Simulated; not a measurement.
# Sr2Ni2O4, PBE +U with spin-orbit coupling: a self-consistent calculation at fixed positions

Program: an electronic-structure code (development build), plane waves with its own PAW datasets. The cell is strained, with displaced atoms. It was generated, and needn't be a real material.

## Input

Lengths are in Å, energies in eV and positions fractional. Keys for the starting density, mixing and convergence are left out.

```yaml
crystal:
  lattice:
    - [3.465407, -0.015061, 0.008627]
    - [1.767112, -7.91886, 0.001732]
    - [-0.009431, -0.001235, -3.80882]
  atoms:
    - { symbol: Sr, position: [0.315929, 0.353567, 0.711338] }
    - { symbol: Sr, position: [0.613488, 0.666164, 0.21377] }
    - { symbol: Ni, position: [0.041109, 0.900426, 0.711523], spin: 2, spin_axis: [-0.00248, -0.00032, -1.0] }
    - { symbol: Ni, position: [0.958932, 0.124317, 0.248312], spin: -2, spin_axis: [-0.00248, -0.00032, -1.0] }
    - { symbol: O, position: [0.95288, 0.105823, 0.811584] }
    - { symbol: O, position: [0.066904, 0.907228, 0.277412] }
    - { symbol: O, position: [0.134728, 0.635952, 0.744442] }
    - { symbol: O, position: [0.791434, 0.387366, 0.233075] }
kpoints:
  mp_grid: { grid: [5, 3, 5], shift: [0.5, 0.5, 0.5] }
magnetization:
  noncollinear: true
  spin_orbit: true
scf:
  occupations: { method: gaussian, width: 0.0214 }
hamiltonian:
  pseudopotentials: { kind: paw_fr }
  xc: pbe
  hubbard:
    projectors: all-electron-ortho-atomic
    sites: [{ species: Ni, l: d, u_eff: 4.19 }]
basis:
  ecutwfc: 420
```

## Result

- Free energy: -21038.3125 eV per cell, -2629.7891 eV per atom (its zero depends on the PAW datasets)
- Energy extrapolated to zero smearing: -21038.3125 eV per cell
- Valence electrons: 80
- k-points at the start of the run: 75
- Spin: spinor wavefunctions
- Total spin moment of the cell: about (0.0, 0.0, 0.0) μB

Electrons near each atom are the smooth valence density's integral over a sphere (radii in Å: Sr 1.40, Ni 1.38, O 0.95). The spheres may overlap, only waves up to 11 Å⁻¹ are summed, and the values aren't ionic charges. The spin moments are the program's own, under a smooth weight round each atom that overlaps its neighbours', so an atom can show some of a neighbour's spin and they needn't add up to the total.

| Atom | Electrons | Spin moment (x, y, z), μB |
|---|---|---|
| Sr 1 | 8.24 | 0.00, 0.00, 0.00 |
| Sr 2 | 8.30 | 0.00, 0.00, 0.00 |
| Ni 3 | 19.13 | -0.03, -0.02, 0.00 |
| Ni 4 | 18.94 | 0.01, 0.01, 0.00 |
| O 5 | 5.92 | 0.00, 0.00, 0.00 |
| O 6 | 5.90 | -0.01, 0.00, 0.01 |
| O 7 | 5.67 | -0.01, 0.00, 0.00 |
| O 8 | 5.68 | 0.00, 0.00, 0.00 |

Eigenvalues of the Hubbard occupation matrices (spin and orbital together):

- Ni 3 3d: 0.36 0.37 0.93 0.94 0.98 0.98 0.99 0.99 0.99 0.99
- Ni 4 3d: 0.38 0.39 0.94 0.94 0.99 0.99 0.99 0.99 0.99 0.99

Long-wave Fourier components of the smooth valence density, as its integral over the cell times exp(-iG·r), in electrons:

| h k l | d, Å | Re | Im |
|---|---|---|---|
| 0 1 0 | 7.911 | 17.5 | -1.20 |
| 0 2 0 | 3.956 | 3.49 | -0.48 |
| 0 0 1 | 3.809 | -2.09 | -0.75 |
| 0 1 1 | 3.433 | -13.0 | -1.50 |
| 0 1 -1 | 3.431 | 8.92 | -2.68 |
| 1 1 0 | 3.391 | 33.8 | -3.11 |
| 1 0 0 | 3.379 | 34.6 | -0.90 |
| 1 2 0 | 2.908 | 17.1 | -2.29 |
| 1 -1 0 | 2.885 | 20.3 | 1.03 |
| 0 2 1 | 2.745 | -17.3 | -3.74 |
| 0 2 -1 | 2.743 | 15.3 | -9.38 |
| 0 3 0 | 2.637 | -1.86 | 0.62 |
| 1 1 -1 | 2.539 | 21.4 | -1.69 |
| 1 0 -1 | 2.534 | -18.3 | 0.86 |

This state isn't known to be the ground state.
